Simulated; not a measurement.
# Hg2Cs4Se4, Hartree-Fock: a self-consistent calculation at fixed positions

Program: an electronic-structure code (development build), plane waves with its own PAW datasets. The cell matches entry 4349600 of the Crystallography Open Database, at 1.026 times its volume per atom.

## Input

Lengths are in Å, energies in eV and positions fractional. Keys for the starting density, mixing and convergence are left out.

```yaml
crystal:
  lattice:
    - [8.254359, 0.0, 0.0]
    - [0.0, 10.417864, 0.0]
    - [0.0, 0.0, 4.75118]
  atoms:
    - { symbol: Hg, position: [0.5, 0.5, 0.0] }
    - { symbol: Hg, position: [0.0, 0.0, 0.0] }
    - { symbol: Cs, position: [0.39222, 0.83311, 0.5] }
    - { symbol: Cs, position: [0.60778, 0.16689, 0.5] }
    - { symbol: Cs, position: [0.89222, 0.66689, 0.5] }
    - { symbol: Cs, position: [0.10778, 0.33311, 0.5] }
    - { symbol: Se, position: [0.23025, 0.59445, 0.0] }
    - { symbol: Se, position: [0.76975, 0.40555, 0.0] }
    - { symbol: Se, position: [0.73025, 0.90555, 0.0] }
    - { symbol: Se, position: [0.26975, 0.09445, 0.0] }
kpoints:
  mp_grid: { grid: [1, 1, 2], shift: [0, 0, 0] }
magnetization:
  spin_polarized: false
scf:
  occupations: { method: fermi_dirac }
hamiltonian:
  pseudopotentials: { kind: paw }
  xc: hf
basis:
  ecutwfc: 420
```

## Result

The hybrid ran on the mesh above. Its free energy and density were then corrected to a 2×2×4 mesh, by adding the change that a PBE run showed between the two meshes.

- Free energy: -71517.0402 eV per cell, -7151.7040 eV per atom (its zero depends on the PAW datasets)
- Valence electrons: 140
- k-points at the start of the run: 2
- Spin: not polarised

Electrons near each atom are the smooth valence density's integral over a sphere (radii in Å: Hg 1.40, Cs 1.40, Se 1.40). The spheres may overlap, only waves up to 11 Å⁻¹ are summed, and the values aren't ionic charges.

| Atom | Electrons |
|---|---|
| Hg 1 | 18.65 |
| Hg 2 | 18.65 |
| Cs 3 | 6.69 |
| Cs 4 | 6.69 |
| Cs 5 | 6.69 |
| Cs 6 | 6.69 |
| Se 7 | 15.09 |
| Se 8 | 15.09 |
| Se 9 | 15.09 |
| Se 10 | 15.09 |

Long-wave Fourier components of the smooth valence density, as its integral over the cell times exp(-iG·r), in electrons:

| h k l | d, Å | Re | Im |
|---|---|---|---|
| 1 1 0 | 6.470 | 18.7 | 0.00 |
| 1 -1 0 | 6.470 | 18.7 | 0.00 |
| 0 2 0 | 5.209 | 42.8 | 0.00 |
| 0 0 1 | 4.751 | 65.2 | 0.00 |
| 1 2 0 | 4.405 | -38.2 | 0.00 |
| 1 -2 0 | 4.405 | 38.2 | 0.00 |
| 2 0 0 | 4.127 | -16.4 | 0.00 |
| 2 1 0 | 3.837 | -8.41 | 0.00 |
| 2 -1 0 | 3.837 | 8.41 | 0.00 |
| 1 1 1 | 3.829 | 31.2 | 0.00 |
| 1 1 -1 | 3.829 | 31.2 | 0.00 |
| 1 -1 1 | 3.829 | 31.2 | 0.00 |
| 1 -1 -1 | 3.829 | 31.2 | 0.00 |
| 0 2 1 | 3.510 | 53.8 | 0.00 |

This state isn't known to be the ground state.
